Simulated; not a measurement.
# SrCd2Sb2, r2SCAN: a self-consistent calculation at fixed positions

Program: an electronic-structure code (development build), plane waves with its own PAW datasets. The cell is a known structure type with other elements put in, then strained and with its atoms displaced. It was generated, and needn't be a real material.

## Input

Lengths are in Å, energies in eV and positions fractional. Keys for the starting density, mixing and convergence are left out.

```yaml
crystal:
  lattice:
    - [0.006476, 4.16043, -0.028074]
    - [4.147988, 0.006476, -0.011032]
    - [2.097324, 2.134583, -7.699388]
  atoms:
    - { symbol: Sr, position: [0.921588, 0.133052, 0.955262] }
    - { symbol: Cd, position: [0.789247, 0.223895, 0.493505] }
    - { symbol: Cd, position: [0.327907, 0.776999, 0.530067] }
    - { symbol: Sb, position: [0.369393, 0.289904, 0.320523] }
    - { symbol: Sb, position: [0.538359, 0.537443, 0.770842] }
kpoints:
  mp_grid: { grid: [5, 5, 3], shift: [0.0, 0.5, 0.5] }
magnetization:
  spin_polarized: false
scf:
  occupations: { method: fermi_dirac }
  lower_state_search: "off"
hamiltonian:
  pseudopotentials: { kind: paw }
  xc: r2scan
basis:
  ecutwfc: 500
```

## Result

- Free energy: -33087.6612 eV per cell, -6617.5322 eV per atom (its zero depends on the PAW datasets)
- Energy extrapolated to zero smearing: -33087.6605 eV per cell
- Valence electrons: 80
- k-points at the start of the run: 38
- Spin: not polarised

Electrons near each atom are the smooth valence density's integral over a sphere (radii in Å: Sr 1.40, Cd 1.40, Sb 1.40). The spheres may overlap, only waves up to 11 Å⁻¹ are summed, and the values aren't ionic charges.

| Atom | Electrons |
|---|---|
| Sr 1 | 8.14 |
| Cd 2 | 19.18 |
| Cd 3 | 19.32 |
| Sb 4 | 13.64 |
| Sb 5 | 13.57 |

Long-wave Fourier components of the smooth valence density, as its integral over the cell times exp(-iG·r), in electrons:

| h k l | d, Å | Re | Im |
|---|---|---|---|
| 0 0 1 | 7.679 | -32.8 | 6.36 |
| 1 0 1 | 4.029 | 2.87 | 1.11 |
| 0 1 1 | 4.010 | -15.9 | -5.87 |
| 1 0 0 | 4.002 | -16.4 | -1.16 |
| 0 1 0 | 3.999 | -4.15 | -12.7 |
| 0 0 2 | 3.840 | 17.5 | 9.94 |
| 1 0 2 | 3.250 | 11.8 | 3.98 |
| 0 1 2 | 3.231 | 32.6 | -3.61 |
| 0 1 -1 | 3.215 | 10.9 | 6.60 |
| 1 0 -1 | 3.208 | 15.0 | 7.50 |
| 1 1 1 | 2.942 | -3.81 | 18.6 |
| 1 -1 0 | 2.933 | -7.22 | 9.55 |
| 1 1 2 | 2.759 | 14.5 | -12.4 |
| 1 -1 1 | 2.745 | 17.2 | -3.26 |

This state isn't known to be the ground state.
